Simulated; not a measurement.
# Pt4As8, PBE: a self-consistent calculation at fixed positions

Program: an electronic-structure code (development build), plane waves with its own PAW datasets. The cell is strained, with displaced atoms. It was generated, and needn't be a real material.

## Input

Lengths are in Å, energies in eV and positions fractional. Keys for the starting density, mixing and convergence are left out.

```yaml
crystal:
  lattice:
    - [5.798173, -0.00171, 0.025564]
    - [-0.00171, 5.834985, 0.015516]
    - [0.025564, 0.015516, 5.846352]
  atoms:
    - { symbol: Pt, position: [0.994639, 0.999755, 0.97963] }
    - { symbol: Pt, position: [0.508955, 0.993845, 0.485205] }
    - { symbol: Pt, position: [0.492896, 0.514391, 0.993096] }
    - { symbol: Pt, position: [0.997096, 0.501578, 0.504964] }
    - { symbol: As, position: [0.38748, 0.391154, 0.392295] }
    - { symbol: As, position: [0.113445, 0.609946, 0.88909] }
    - { symbol: As, position: [0.883055, 0.123785, 0.615238] }
    - { symbol: As, position: [0.619689, 0.881845, 0.113478] }
    - { symbol: As, position: [0.620221, 0.622508, 0.607755] }
    - { symbol: As, position: [0.880938, 0.39951, 0.114513] }
    - { symbol: As, position: [0.11317, 0.876795, 0.386967] }
    - { symbol: As, position: [0.375123, 0.11083, 0.887457] }
kpoints:
  mp_grid: { grid: [3, 3, 3], shift: [0.5, 0.0, 0.5] }
magnetization:
  spin_polarized: false
scf:
  occupations: { method: fermi_dirac }
  lower_state_search: "off"
hamiltonian:
  pseudopotentials: { kind: paw }
  xc: pbe
basis:
  ecutwfc: 420
```

## Result

- Free energy: -88945.1714 eV per cell, -7412.0976 eV per atom (its zero depends on the PAW datasets)
- Energy extrapolated to zero smearing: -88945.1703 eV per cell
- Valence electrons: 192
- k-points at the start of the run: 14
- Spin: not polarised

Electrons near each atom are the smooth valence density's integral over a sphere (radii in Å: Pt 1.40, As 1.40). The spheres may overlap, only waves up to 11 Å⁻¹ are summed, and the values aren't ionic charges.

| Atom | Electrons |
|---|---|
| Pt 1 | 17.46 |
| Pt 2 | 17.44 |
| Pt 3 | 17.43 |
| Pt 4 | 17.52 |
| As 5 | 14.45 |
| As 6 | 14.64 |
| As 7 | 14.60 |
| As 8 | 14.63 |
| As 9 | 14.63 |
| As 10 | 14.48 |
| As 11 | 14.42 |
| As 12 | 14.42 |

Long-wave Fourier components of the smooth valence density, as its integral over the cell times exp(-iG·r), in electrons:

| h k l | d, Å | Re | Im |
|---|---|---|---|
| 0 0 1 | 5.846 | -0.46 | 1.56 |
| 0 1 0 | 5.835 | -1.76 | 4.07 |
| 1 0 0 | 5.798 | 0.83 | 1.73 |
| 0 1 1 | 4.141 | 2.13 | 1.35 |
| 1 0 1 | 4.135 | 1.50 | 1.58 |
| 0 1 -1 | 4.119 | -1.38 | 0.17 |
| 1 -1 0 | 4.114 | -0.24 | 2.54 |
| 1 1 0 | 4.112 | -1.55 | -0.83 |
| 1 0 -1 | 4.099 | -0.15 | -4.96 |
| 1 1 1 | 3.379 | 11.3 | 1.53 |
| 1 -1 1 | 3.368 | 10.8 | 2.82 |
| 1 -1 -1 | 3.361 | 12.8 | -2.47 |
| 1 1 -1 | 3.347 | 9.17 | -2.98 |
| 0 0 2 | 2.923 | 54.7 | 4.80 |

This state isn't known to be the ground state.
